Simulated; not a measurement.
# Sr4Mn2V2O12, PBE +U: a self-consistent calculation at fixed positions

Program: an electronic-structure code (development build), plane waves with its own PAW datasets. The cell is a known structure type with other elements put in, at an estimated volume. It was generated, and needn't be a real material.

## Input

Lengths are in Å, energies in eV and positions fractional. Keys for the starting density, mixing and convergence are left out.

```yaml
crystal:
  lattice:
    - [5.49300807, 5.49300807, 0.0]
    - [8.23951211, 2.74650404, -3.89716815]
    - [2.74650404, 8.23951211, -3.89716815]
  atoms:
    - { symbol: Sr, position: [0.25, 0.0, 0.5] }
    - { symbol: Sr, position: [0.75, 0.5, 0.0] }
    - { symbol: Sr, position: [0.25, 0.5, 0.0] }
    - { symbol: Sr, position: [0.75, 0.0, 0.5] }
    - { symbol: Mn, position: [0.0, 0.5, 0.5], spin: 4.5 }
    - { symbol: Mn, position: [0.5, 0.0, 0.0], spin: 4.5 }
    - { symbol: V, position: [0.0, 0.0, 0.0], spin: 2.0 }
    - { symbol: V, position: [0.5, 0.5, 0.5], spin: 2.0 }
    - { symbol: O, position: [0.47, 0.765, 0.765] }
    - { symbol: O, position: [0.97, 0.265, 0.265] }
    - { symbol: O, position: [0.03, 0.735, 0.735] }
    - { symbol: O, position: [0.53, 0.235, 0.235] }
    - { symbol: O, position: [0.248, 0.0, 0.0] }
    - { symbol: O, position: [0.748, 0.5, 0.5] }
    - { symbol: O, position: [0.0, 0.752, 0.248] }
    - { symbol: O, position: [0.5, 0.252, 0.748] }
    - { symbol: O, position: [0.252, 0.5, 0.5] }
    - { symbol: O, position: [0.752, 0.0, 0.0] }
    - { symbol: O, position: [0.0, 0.248, 0.752] }
    - { symbol: O, position: [0.5, 0.748, 0.252] }
kpoints:
  mp_grid: { grid: [5, 3, 3], shift: [0.5, 0.5, 0.5] }
magnetization:
  spin_polarized: true
scf:
  occupations: { method: fermi_dirac, width: 0.1468 }
hamiltonian:
  pseudopotentials: { kind: paw }
  xc: pbe
  hubbard:
    projectors: all-electron-ortho-atomic
    sites:
      - { species: Mn, l: d, u: 5.73, j: 0.83 }
      - { species: V, l: d, u: 6.4, j: 0.9 }
basis:
  ecutwfc: 420
```

## Result

- Free energy: -34612.3452 eV per cell, -1730.6173 eV per atom (its zero depends on the PAW datasets)
- Energy extrapolated to zero smearing: -34612.1824 eV per cell
- Valence electrons: 168
- k-points at the start of the run: 16
- Spin: collinear
- Total spin moment of the cell: about 5.4 μB

Electrons near each atom are the smooth valence density's integral over a sphere (radii in Å: Sr 1.40, Mn 1.40, V 1.40, O 0.95). The spheres may overlap, only waves up to 11 Å⁻¹ are summed, and the values aren't ionic charges. The spin moments are the program's own, from other spheres that don't overlap.

| Atom | Electrons | Spin moment, μB |
|---|---|---|
| Sr 1 | 8.07 | 0.00 |
| Sr 2 | 8.07 | 0.00 |
| Sr 3 | 8.07 | 0.00 |
| Sr 4 | 8.07 | 0.00 |
| Mn 5 | 15.00 | 3.11 |
| Mn 6 | 15.00 | 3.11 |
| V 7 | 13.67 | -0.59 |
| V 8 | 13.67 | -0.59 |
| O 9 | 5.73 | -0.04 |
| O 10 | 5.73 | -0.04 |
| O 11 | 5.73 | -0.04 |
| O 12 | 5.73 | -0.04 |
| O 13 | 5.72 | 0.00 |
| O 14 | 5.72 | 0.00 |
| O 15 | 5.72 | 0.01 |
| O 16 | 5.72 | 0.01 |
| O 17 | 5.72 | 0.00 |
| O 18 | 5.72 | 0.00 |
| O 19 | 5.72 | 0.01 |
| O 20 | 5.72 | 0.01 |

Long-wave Fourier components of the smooth valence density, as its integral over the cell times exp(-iG·r), in electrons:

| h k l | d, Å | Re | Im |
|---|---|---|---|
| 1 0 1 | 4.490 | -1.63 | 0.00 |
| 1 1 0 | 4.490 | -1.63 | 0.00 |
| 1 2 1 | 4.490 | -1.63 | 0.00 |
| 1 1 2 | 4.490 | -1.63 | 0.00 |
| 0 1 1 | 3.897 | 38.9 | 0.00 |
| 2 2 2 | 3.884 | 38.4 | 0.00 |
| 0 1 -1 | 3.884 | 38.3 | 0.00 |
| 2 1 1 | 2.751 | 34.3 | 0.00 |
| 0 2 0 | 2.751 | 34.3 | 0.00 |
| 0 0 2 | 2.751 | 34.3 | 0.00 |
| 2 3 3 | 2.751 | 34.3 | 0.00 |
| 2 1 3 | 2.747 | 33.9 | 0.00 |
| 2 3 1 | 2.747 | 33.9 | 0.00 |
| 1 0 -1 | 2.349 | -7.68 | 0.00 |

This state isn't known to be the ground state.
